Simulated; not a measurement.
# Ag2Hg2Sn2S6, a composed functional: a self-consistent calculation at fixed positions

Program: an electronic-structure code (development build), plane waves with its own PAW datasets. The cell is a known structure type with other elements put in, then strained and with its atoms displaced. It was generated, and needn't be a real material.

## Input

Lengths are in Å, energies in eV and positions fractional. Keys for the starting density, mixing and convergence are left out.

```yaml
crystal:
  lattice:
    - [-8.043216, 0.088104, -0.173731]
    - [-1.337123, -5.594526, 2.949936]
    - [-1.465713, 5.706726, 3.100119]
  atoms:
    - { symbol: Ag, position: [0.76094, 0.958671, 0.001704] }
    - { symbol: Ag, position: [0.248571, 0.032349, 0.980627] }
    - { symbol: Hg, position: [0.213043, 0.690221, 0.341807] }
    - { symbol: Hg, position: [0.709113, 0.329824, 0.696977] }
    - { symbol: Sn, position: [0.708127, 0.659599, 0.362209] }
    - { symbol: Sn, position: [0.22114, 0.384106, 0.679918] }
    - { symbol: S, position: [0.559927, 0.42858, 0.426246] }
    - { symbol: S, position: [0.071348, 0.424163, 0.414202] }
    - { symbol: S, position: [0.009139, 0.173792, 0.746314] }
    - { symbol: S, position: [0.527548, 0.754282, 0.161858] }
    - { symbol: S, position: [0.562648, 0.016906, 0.762874] }
    - { symbol: S, position: [0.065355, 0.768932, 0.025566] }
kpoints:
  mp_grid: { grid: [3, 4, 4], shift: [0.5, 0.5, 0.0] }
magnetization:
  spin_polarized: false
scf:
  occupations: { method: fermi_dirac }
  lower_state_search: "off"
hamiltonian:
  pseudopotentials: { kind: paw }
  xc: { exchange: { rpw86: 0.13, slater: 0.87 }, correlation: pbe }
basis:
  ecutwfc: 420
```

## Result

- Free energy: -58724.1615 eV per cell, -4893.6801 eV per atom (its zero depends on the PAW datasets)
- Energy extrapolated to zero smearing: -58724.1087 eV per cell
- Valence electrons: 142
- k-points at the start of the run: 24
- Spin: not polarised

Electrons near each atom are the smooth valence density's integral over a sphere (radii in Å: Ag 1.40, Hg 1.40, Sn 1.40, S 1.32). The spheres may overlap, only waves up to 11 Å⁻¹ are summed, and the values aren't ionic charges.

| Atom | Electrons |
|---|---|
| Ag 1 | 17.90 |
| Ag 2 | 17.96 |
| Hg 3 | 18.51 |
| Hg 4 | 18.49 |
| Sn 5 | 12.54 |
| Sn 6 | 12.41 |
| S 7 | 5.33 |
| S 8 | 5.28 |
| S 9 | 5.17 |
| S 10 | 5.21 |
| S 11 | 5.29 |
| S 12 | 5.35 |

Long-wave Fourier components of the smooth valence density, as its integral over the cell times exp(-iG·r), in electrons:

| h k l | d, Å | Re | Im |
|---|---|---|---|
| 1 0 0 | 7.371 | -0.18 | -0.20 |
| 0 1 -1 | 5.648 | 4.67 | -1.95 |
| 0 0 1 | 5.434 | 5.00 | 5.40 |
| 1 0 1 | 5.403 | -6.83 | 0.47 |
| 0 1 0 | 5.313 | 2.26 | 4.29 |
| 1 1 0 | 5.250 | 6.62 | 1.82 |
| 1 -1 1 | 4.503 | 12.3 | -3.88 |
| 1 1 -1 | 4.463 | -9.26 | 0.27 |
| 1 0 -1 | 3.772 | 11.5 | 0.72 |
| 1 -1 0 | 3.742 | -5.02 | 1.17 |
| 2 0 1 | 3.741 | -8.43 | 9.31 |
| 2 0 0 | 3.685 | -54.6 | -31.5 |
| 2 1 0 | 3.678 | -3.95 | 11.5 |
| 1 1 1 | 3.332 | -7.09 | 0.06 |

This state isn't known to be the ground state.
